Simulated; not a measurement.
# Eu2O3Co, a composed functional: a self-consistent calculation at fixed positions

Program: an electronic-structure code (development build), plane waves with its own PAW datasets. The cell is a known structure type with other elements put in, at an estimated volume. It was generated, and needn't be a real material.

## Input

Lengths are in Å, energies in eV and positions fractional. Keys for the starting density, mixing and convergence are left out.

```yaml
crystal:
  lattice:
    - [2.523977, 2.585925, 0.0]
    - [2.523977, -2.585925, 0.0]
    - [1.597335, 0.0, -11.294137]
  atoms:
    - { symbol: Eu, position: [0.433, 0.433, 0.728], spin: 7.0 }
    - { symbol: Eu, position: [0.567, 0.567, 0.272], spin: 7.0 }
    - { symbol: O, position: [0.0, 0.0, 0.657], spin: 0.0 }
    - { symbol: O, position: [0.0, 0.0, 0.343], spin: 0.0 }
    - { symbol: Co, position: [0.0, 0.0, 0.5], spin: 3.0 }
    - { symbol: O, position: [0.5, 0.5, 0.5], spin: 0.0 }
kpoints:
  mp_grid: { grid: [5, 5, 2], shift: [0, 0, 0] }
magnetization:
  spin_polarized: true
scf:
  occupations: { method: gaussian, width: 0.2755 }
hamiltonian:
  pseudopotentials: { kind: paw }
  xc:
    exchange: hjs_pbesol
    correlation: pbesol
    exx: { coeff: 0.303, omega: 0.178 }
basis:
  ecutwfc: 420
```

## Result

- Free energy: -24193.4791 eV per cell, -4032.2465 eV per atom (its zero depends on the PAW datasets)
- Energy extrapolated to zero smearing: -24193.4566 eV per cell
- Valence electrons: 69
- k-points at the start of the run: 18
- Spin: collinear
- Total spin moment of the cell: about 17.7 μB

Electrons near each atom are the smooth valence density's integral over a sphere (radii in Å: Eu 1.40, O 0.95, Co 1.39). The spheres may overlap, only waves up to 11 Å⁻¹ are summed, and the values aren't ionic charges. The spin moments are the program's own, from other spheres that don't overlap.

| Atom | Electrons | Spin moment, μB |
|---|---|---|
| Eu 1 | 14.82 | 6.76 |
| Eu 2 | 14.82 | 6.76 |
| O 3 | 5.71 | 0.07 |
| O 4 | 5.71 | 0.07 |
| Co 5 | 16.71 | 2.72 |
| O 6 | 5.52 | 0.33 |

Long-wave Fourier components of the smooth valence density, as its integral over the cell times exp(-iG·r), in electrons:

| h k l | d, Å | Re | Im |
|---|---|---|---|
| 0 0 1 | 11.294 | -33.6 | 0.00 |
| 0 0 2 | 5.647 | -10.3 | 0.00 |
| 0 0 3 | 3.765 | 0.97 | 0.00 |
| 0 1 0 | 3.594 | -2.15 | 0.00 |
| 1 0 0 | 3.594 | -2.15 | 0.00 |
| 0 1 1 | 3.529 | -1.95 | 0.00 |
| 1 0 1 | 3.529 | -1.95 | 0.00 |
| 0 1 -1 | 3.329 | -19.3 | 0.00 |
| 1 0 -1 | 3.329 | -19.3 | 0.00 |
| 0 1 2 | 3.181 | 20.0 | 0.00 |
| 1 0 2 | 3.181 | 20.0 | 0.00 |
| 0 1 -2 | 2.903 | 23.1 | 0.00 |
| 1 0 -2 | 2.903 | 23.1 | 0.00 |
| 0 0 4 | 2.824 | 26.5 | 0.00 |

This state isn't known to be the ground state.
